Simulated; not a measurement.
# OBa, r2SCAN: a self-consistent calculation at fixed positions

Program: an electronic-structure code (development build), plane waves with its own PAW datasets. The system is an isolated atom, molecule or cluster in a periodic box.

## Input

Lengths are in Å, energies in eV and positions fractional. Keys for the starting density, mixing and convergence are left out.

```yaml
crystal:
  lattice:
    - [14.301332, 0.0, 0.0]
    - [0.0, 9.448414, 0.0]
    - [0.0, 0.0, 10.61411]
  atoms:
    - { symbol: O, position: [0.557947, 0.598679, 0.275704] }
    - { symbol: Ba, position: [0.800761, 0.695967, 0.188241] }
kpoints:
  mp_grid: { grid: [1, 1, 1], shift: [0.0, 0.0, 0.0] }
magnetization:
  spin_polarized: false
scf:
  occupations: { method: fermi_dirac }
  lower_state_search: "off"
hamiltonian:
  pseudopotentials: { kind: paw }
  xc: r2scan
basis:
  ecutwfc: 500
```

## Result

- Free energy: -6526.2276 eV per cell, -3263.1138 eV per atom (its zero depends on the PAW datasets)
- Energy extrapolated to zero smearing: -6526.0562 eV per cell
- Valence electrons: 16
- k-points at the start of the run: 1
- Spin: not polarised

Electrons near each atom are the smooth valence density's integral over a sphere (radii in Å: O 0.95, Ba 1.40). The spheres may overlap, only waves up to 11 Å⁻¹ are summed, and the values aren't ionic charges.

| Atom | Electrons |
|---|---|
| O 1 | 5.24 |
| Ba 2 | 7.20 |

Long-wave Fourier components of the smooth valence density, as its integral over the cell times exp(-iG·r), in electrons:

| h k l | d, Å | Re | Im |
|---|---|---|---|
| 1 0 0 | 14.301 | -3.28 | 10.6 |
| 0 0 1 | 10.614 | 2.16 | -14.1 |
| 0 1 0 | 9.448 | -7.89 | 11.4 |
| 1 0 1 | 8.523 | 11.1 | 5.96 |
| 1 0 -1 | 8.523 | -7.27 | -0.97 |
| 1 1 0 | 7.883 | -4.25 | -5.33 |
| 1 -1 0 | 7.883 | 12.2 | -3.19 |
| 2 0 0 | 7.151 | -1.34 | 0.40 |
| 0 1 1 | 7.057 | 9.87 | 9.30 |
| 0 1 -1 | 7.057 | -10.1 | -5.14 |
| 1 1 1 | 6.329 | -8.30 | 4.03 |
| 1 1 -1 | 6.329 | 1.88 | -2.47 |
| 1 -1 1 | 6.329 | -1.35 | -12.8 |
| 1 -1 -1 | 6.329 | 3.71 | 9.04 |

This state isn't known to be the ground state.
